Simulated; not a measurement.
# Pd4Br6, a composed functional: a self-consistent calculation at fixed positions

Program: an electronic-structure code (development build), plane waves with its own PAW datasets. The cell is a known structure type with other elements put in, then strained and with its atoms displaced. It was generated, and needn't be a real material.

## Input

Lengths are in Å, energies in eV and positions fractional. Keys for the starting density, mixing and convergence are left out.

```yaml
crystal:
  lattice:
    - [6.721903, 0.001022, 0.004053]
    - [3.359693, -8.283863, 0.014598]
    - [1.687522, 0.00798, -5.083102]
  atoms:
    - { symbol: Pd, position: [0.109287, 0.762176, 0.98954] }
    - { symbol: Pd, position: [0.893304, 0.223619, 0.009119] }
    - { symbol: Pd, position: [0.530817, 0.513242, 0.478536] }
    - { symbol: Pd, position: [0.008151, 0.496191, 0.477091] }
    - { symbol: Br, position: [0.709682, 0.986623, 0.524127] }
    - { symbol: Br, position: [0.32569, 0.995964, 0.451009] }
    - { symbol: Br, position: [0.520687, 0.262125, 0.821912] }
    - { symbol: Br, position: [0.204355, 0.218595, 0.196271] }
    - { symbol: Br, position: [0.444606, 0.762575, 0.141571] }
    - { symbol: Br, position: [0.789648, 0.776192, 0.823689] }
kpoints:
  mp_grid: { grid: [3, 2, 4], shift: [0.0, 0.0, 0.0] }
magnetization:
  spin_polarized: false
scf:
  occupations: { method: fermi_dirac, width: 0.0738 }
  lower_state_search: "off"
hamiltonian:
  pseudopotentials: { kind: paw }
  xc:
    exchange: { pbe: { weight: 1.0, kappa: 0.701, mu: 0.1257 } }
    correlation: pbesol
basis:
  ecutwfc: 420
```

## Result

- Free energy: -44043.0009 eV per cell, -4404.3001 eV per atom (its zero depends on the PAW datasets)
- Energy extrapolated to zero smearing: -44042.9121 eV per cell
- Valence electrons: 114
- k-points at the start of the run: 14
- Spin: not polarised

Electrons near each atom are the smooth valence density's integral over a sphere (radii in Å: Pd 1.40, Br 1.40). The spheres may overlap, only waves up to 11 Å⁻¹ are summed, and the values aren't ionic charges.

| Atom | Electrons |
|---|---|
| Pd 1 | 16.98 |
| Pd 2 | 16.91 |
| Pd 3 | 16.89 |
| Pd 4 | 16.88 |
| Br 5 | 6.10 |
| Br 6 | 6.16 |
| Br 7 | 6.02 |
| Br 8 | 6.15 |
| Br 9 | 6.13 |
| Br 10 | 6.17 |

Long-wave Fourier components of the smooth valence density, as its integral over the cell times exp(-iG·r), in electrons:

| h k l | d, Å | Re | Im |
|---|---|---|---|
| 0 1 0 | 8.284 | -15.1 | 1.86 |
| 1 1 0 | 5.956 | 10.9 | -3.05 |
| 1 0 0 | 5.953 | 13.5 | 1.41 |
| 0 0 1 | 5.084 | -0.33 | -4.48 |
| 1 0 1 | 4.591 | 11.5 | -3.65 |
| 1 1 1 | 4.585 | 8.04 | 3.91 |
| 0 1 -1 | 4.339 | 26.1 | -2.33 |
| 0 1 1 | 4.327 | 21.8 | 2.70 |
| 1 2 0 | 4.177 | -16.4 | 2.94 |
| 1 -1 0 | 4.175 | -11.3 | 0.37 |
| 0 2 0 | 4.142 | -7.03 | -2.08 |
| 1 -1 1 | 3.616 | -3.43 | 2.45 |
| 1 2 1 | 3.608 | -6.99 | -5.84 |
| 1 1 -1 | 3.406 | 30.9 | 2.54 |

This state isn't known to be the ground state.
